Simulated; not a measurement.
# I6Y2, PBE with spin-orbit coupling: a self-consistent calculation at fixed positions

Program: an electronic-structure code (development build), plane waves with its own PAW datasets. The cell matches entry 2206574 of the Crystallography Open Database, at 1.021 times its volume per atom.

## Input

Lengths are in Å, energies in eV and positions fractional. Keys for the starting density, mixing and convergence are left out.

```yaml
crystal:
  lattice:
    - [7.537559, 0.0, 0.0]
    - [-3.76878, 6.527725, 0.0]
    - [-3.76878, 2.175908, 7.007562]
  atoms:
    - { symbol: I, position: [0.07123, 0.58246, 0.24936] }
    - { symbol: I, position: [0.41754, 0.23941, 0.24936] }
    - { symbol: I, position: [0.76059, 0.92877, 0.24936] }
    - { symbol: I, position: [0.92877, 0.41754, 0.75064] }
    - { symbol: I, position: [0.58246, 0.76059, 0.75064] }
    - { symbol: I, position: [0.23941, 0.07123, 0.75064] }
    - { symbol: "Y", position: [0.16627, 0.83373, 0.49881] }
    - { symbol: "Y", position: [0.83373, 0.16627, 0.50119] }
kpoints:
  mp_grid: { grid: [3, 3, 3], shift: [0.0, 0.0, 0.5] }
magnetization:
  noncollinear: true
  spin_orbit: true
scf:
  occupations: { method: fermi_dirac }
hamiltonian:
  pseudopotentials: { kind: paw_fr }
  xc: pbe
basis:
  ecutwfc: 420
```

## Result

- Free energy: -52805.9726 eV per cell, -6600.7466 eV per atom (its zero depends on the PAW datasets)
- Energy extrapolated to zero smearing: -52805.9726 eV per cell
- Valence electrons: 124
- k-points at the start of the run: 27 (the crystal's symmetry wasn't imposed)
- Spin: spinor wavefunctions, with every site's spin moment under 0.01 μB

Electrons near each atom are the smooth valence density's integral over a sphere (radii in Å: I 1.40, Y 1.40). The spheres may overlap, only waves up to 11 Å⁻¹ are summed, and the values aren't ionic charges.

| Atom | Electrons |
|---|---|
| I 1 | 15.13 |
| I 2 | 15.13 |
| I 3 | 15.13 |
| I 4 | 15.13 |
| I 5 | 15.13 |
| I 6 | 15.13 |
| Y 7 | 8.76 |
| Y 8 | 8.76 |

Long-wave Fourier components of the smooth valence density, as its integral over the cell times exp(-iG·r), in electrons:

| h k l | d, Å | Re | Im |
|---|---|---|---|
| 0 0 1 | 7.008 | -17.9 | 0.00 |
| 0 1 0 | 6.234 | 11.7 | 0.00 |
| 1 -1 -1 | 6.234 | 11.7 | 0.00 |
| 1 0 0 | 6.234 | 11.7 | 0.00 |
| 0 1 1 | 5.545 | -10.2 | 0.00 |
| 1 -1 0 | 5.545 | -10.2 | 0.00 |
| 1 0 -1 | 5.545 | -10.2 | 0.00 |
| 0 1 -1 | 4.094 | -5.17 | 0.00 |
| 1 -1 -2 | 4.094 | -5.17 | 0.00 |
| 1 0 1 | 4.094 | -5.17 | 0.00 |
| 1 -2 -1 | 3.769 | -22.9 | 0.00 |
| 1 1 0 | 3.769 | -22.9 | 0.00 |
| 2 -1 -1 | 3.769 | -22.9 | 0.00 |
| 0 1 2 | 3.535 | 3.63 | 0.00 |

This state isn't known to be the ground state.
